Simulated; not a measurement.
# PbTiO3, r2SCAN: a self-consistent calculation at fixed positions

Program: an electronic-structure code (development build), plane waves with its own PAW datasets. The cell matches entry 2107529 of the Crystallography Open Database, at 0.997 times its volume per atom.

## Input

Lengths are in Å, energies in eV and positions fractional. Keys for the starting density, mixing and convergence are left out.

```yaml
crystal:
  lattice:
    - [3.95912684, 0.0, 0.0]
    - [0.0, 3.95912684, 0.0]
    - [0.0, 0.0, 3.95912684]
  atoms:
    - { symbol: Pb, position: [0.0, 0.0, 0.0] }
    - { symbol: Ti, position: [0.5, 0.5, 0.5] }
    - { symbol: O, position: [0.0, 0.5, 0.5] }
    - { symbol: O, position: [0.5, 0.0, 0.5] }
    - { symbol: O, position: [0.5, 0.5, 0.0] }
kpoints:
  mp_grid: { grid: [5, 5, 5], shift: [0.5, 0.5, 0.5] }
magnetization:
  spin_polarized: false
scf:
  occupations: { method: methfessel_paxton, width: 0.1529 }
  lower_state_search: "off"
hamiltonian:
  pseudopotentials: { kind: paw }
  xc: r2scan
basis:
  ecutwfc: 500
```

## Result

- Free energy: -16135.7528 eV per cell, -3227.1506 eV per atom (its zero depends on the PAW datasets)
- Energy extrapolated to zero smearing: -16135.7528 eV per cell
- Valence electrons: 44
- k-points at the start of the run: 10
- Spin: not polarised

Electrons near each atom are the smooth valence density's integral over a sphere (radii in Å: Pb 1.40, Ti 1.40, O 0.95). The spheres may overlap, only waves up to 11 Å⁻¹ are summed, and the values aren't ionic charges.

| Atom | Electrons |
|---|---|
| Pb 1 | 11.76 |
| Ti 2 | 11.76 |
| O 3 | 5.72 |
| O 4 | 5.72 |
| O 5 | 5.72 |

Long-wave Fourier components of the smooth valence density, as its integral over the cell times exp(-iG·r), in electrons:

| h k l | d, Å | Re | Im |
|---|---|---|---|
| 0 0 1 | 3.959 | -4.35 | 0.00 |
| 0 1 0 | 3.959 | -4.35 | 0.00 |
| 1 0 0 | 3.959 | -4.35 | 0.00 |
| 0 1 1 | 2.800 | 9.33 | 0.00 |
| 0 1 -1 | 2.800 | 9.33 | 0.00 |
| 1 0 1 | 2.800 | 9.33 | 0.00 |
| 1 0 -1 | 2.800 | 9.33 | 0.00 |
| 1 1 0 | 2.800 | 9.33 | 0.00 |
| 1 -1 0 | 2.800 | 9.33 | 0.00 |
| 1 1 1 | 2.286 | 10.6 | 0.00 |
| 1 1 -1 | 2.286 | 10.6 | 0.00 |
| 1 -1 1 | 2.286 | 10.6 | 0.00 |
| 1 -1 -1 | 2.286 | 10.6 | 0.00 |
| 0 0 2 | 1.980 | 17.9 | 0.00 |

This state isn't known to be the ground state.
